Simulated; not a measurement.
# Ge2Li2P3Se, r2SCAN: a self-consistent calculation at fixed positions

Program: an electronic-structure code (development build), plane waves with its own PAW datasets. The cell is a crystal's, with a point defect. It was generated, and needn't be a real material.

## Input

Lengths are in Å, energies in eV and positions fractional. Keys for the starting density, mixing and convergence are left out.

```yaml
crystal:
  lattice:
    - [-0.013712, 5.355291, -0.02127]
    - [5.403672, -0.013712, 0.00378]
    - [2.691256, 2.691748, -5.322206]
  atoms:
    - { symbol: Ge, position: [0.502604, 0.512541, 0.969044] }
    - { symbol: Ge, position: [0.24807, 0.73867, 0.492548] }
    - { symbol: Li, position: [0.00385, 0.988796, 0.018969] }
    - { symbol: Li, position: [0.743161, 0.235555, 0.504283] }
    - { symbol: P, position: [0.386776, 0.401921, 0.741174] }
    - { symbol: Se, position: [0.610824, 0.123463, 0.272855] }
    - { symbol: P, position: [0.863723, 0.852733, 0.733712] }
    - { symbol: P, position: [0.163524, 0.635548, 0.225478] }
kpoints:
  mp_grid: { grid: [4, 4, 4], shift: [0.0, 0.0, 0.5] }
magnetization:
  spin_polarized: false
scf:
  occupations: { method: fermi_dirac }
  lower_state_search: "off"
hamiltonian:
  pseudopotentials: { kind: paw }
  xc: r2scan
total_charge: -1
basis:
  ecutwfc: 500
```

## Result

- Free energy: -16766.8662 eV per cell, -2095.8583 eV per atom (its zero depends on the PAW datasets)
- Energy extrapolated to zero smearing: -16766.8661 eV per cell
- Valence electrons: 66
- k-points at the start of the run: 32
- Spin: not polarised

Electrons near each atom are the smooth valence density's integral over a sphere (radii in Å: Ge 1.40, Li 1.40, P 1.39, Se 1.40). The spheres may overlap, only waves up to 11 Å⁻¹ are summed, and the values aren't ionic charges.

| Atom | Electrons |
|---|---|
| Ge 1 | 13.65 |
| Ge 2 | 13.48 |
| Li 3 | 3.14 |
| Li 4 | 3.39 |
| P 5 | 4.94 |
| Se 6 | 15.32 |
| P 7 | 4.83 |
| P 8 | 4.81 |

Long-wave Fourier components of the smooth valence density, as its integral over the cell times exp(-iG·r), in electrons:

| h k l | d, Å | Re | Im |
|---|---|---|---|
| 0 0 1 | 5.313 | -2.25 | -8.49 |
| 0 1 0 | 4.819 | -3.29 | 4.29 |
| 0 1 1 | 4.814 | -17.4 | -17.2 |
| 1 0 1 | 4.798 | -2.81 | 13.2 |
| 1 0 0 | 4.767 | -18.2 | -3.10 |
| 1 -1 0 | 3.813 | -9.59 | 0.77 |
| 1 1 1 | 3.794 | 9.85 | -2.05 |
| 1 -1 1 | 3.108 | 23.5 | 19.0 |
| 1 1 2 | 3.095 | 21.3 | -12.5 |
| 1 -1 -1 | 3.088 | 24.8 | -19.0 |
| 1 1 0 | 3.081 | 22.8 | 17.0 |
| 1 0 2 | 2.965 | -0.98 | -19.6 |
| 0 1 -1 | 2.964 | -2.04 | 3.42 |
| 0 1 2 | 2.961 | -11.8 | 12.3 |

This state isn't known to be the ground state.
